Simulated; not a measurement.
# K2Cl2, a composed functional: a self-consistent calculation at fixed positions

Program: an electronic-structure code (development build), plane waves with its own PAW datasets. The cell is a known structure type with other elements put in, at an estimated volume, with no exact symmetry. It was generated, and needn't be a real material.

## Input

Lengths are in Å, energies in eV and positions fractional. Keys for the starting density, mixing and convergence are left out.

```yaml
crystal:
  lattice:
    - [-3.32358831, 0.01104731, 3.33496599]
    - [3.32154666, 0.00323321, 3.33292433]
    - [-0.0078141, 6.65612285, 0.01428052]
  atoms:
    - { symbol: K, position: [0.993216, 0.028472, 0.995779] }
    - { symbol: K, position: [0.475253, 0.44169, 0.50714] }
    - { symbol: Cl, position: [0.051995, 0.044355, 0.496593] }
    - { symbol: Cl, position: [0.456982, 0.544185, 0.989843] }
kpoints:
  mp_grid: { grid: [4, 4, 3], shift: [0.0, 0.0, 0.5] }
magnetization:
  spin_polarized: false
scf:
  occupations: { method: fermi_dirac }
  lower_state_search: "off"
hamiltonian:
  pseudopotentials: { kind: paw }
  xc: { exchange: r2scan, correlation: pbe }
basis:
  ecutwfc: 500
```

## Result

- Free energy: -5261.0313 eV per cell, -1315.2578 eV per atom (its zero depends on the PAW datasets)
- Energy extrapolated to zero smearing: -5261.0313 eV per cell
- Valence electrons: 32
- k-points at the start of the run: 26
- Spin: not polarised

Electrons near each atom are the smooth valence density's integral over a sphere (radii in Å: K 1.40, Cl 1.28). The spheres may overlap, only waves up to 11 Å⁻¹ are summed, and the values aren't ionic charges.

| Atom | Electrons |
|---|---|
| K 1 | 7.80 |
| K 2 | 7.84 |
| Cl 3 | 6.26 |
| Cl 4 | 6.24 |

Long-wave Fourier components of the smooth valence density, as its integral over the cell times exp(-iG·r), in electrons:

| h k l | d, Å | Re | Im |
|---|---|---|---|
| 0 0 1 | 6.656 | -0.01 | 0.82 |
| 1 0 0 | 4.708 | -0.02 | -4.04 |
| 0 1 0 | 4.705 | 0.33 | -3.63 |
| 1 0 1 | 3.852 | 3.03 | 0.96 |
| 0 1 1 | 3.845 | 2.48 | 3.24 |
| 0 1 -1 | 3.840 | 2.46 | 4.22 |
| 1 0 -1 | 3.835 | 2.87 | 1.96 |
| 1 1 0 | 3.334 | 17.8 | -0.40 |
| 0 0 2 | 3.328 | 19.2 | 0.50 |
| 1 -1 0 | 3.323 | 18.4 | 2.00 |
| 1 1 1 | 2.986 | 1.11 | -0.68 |
| 1 1 -1 | 2.976 | 1.37 | -1.68 |
| 1 -1 1 | 2.976 | -0.64 | 4.62 |
| 1 -1 -1 | 2.970 | -0.44 | 3.67 |

This state isn't known to be the ground state.
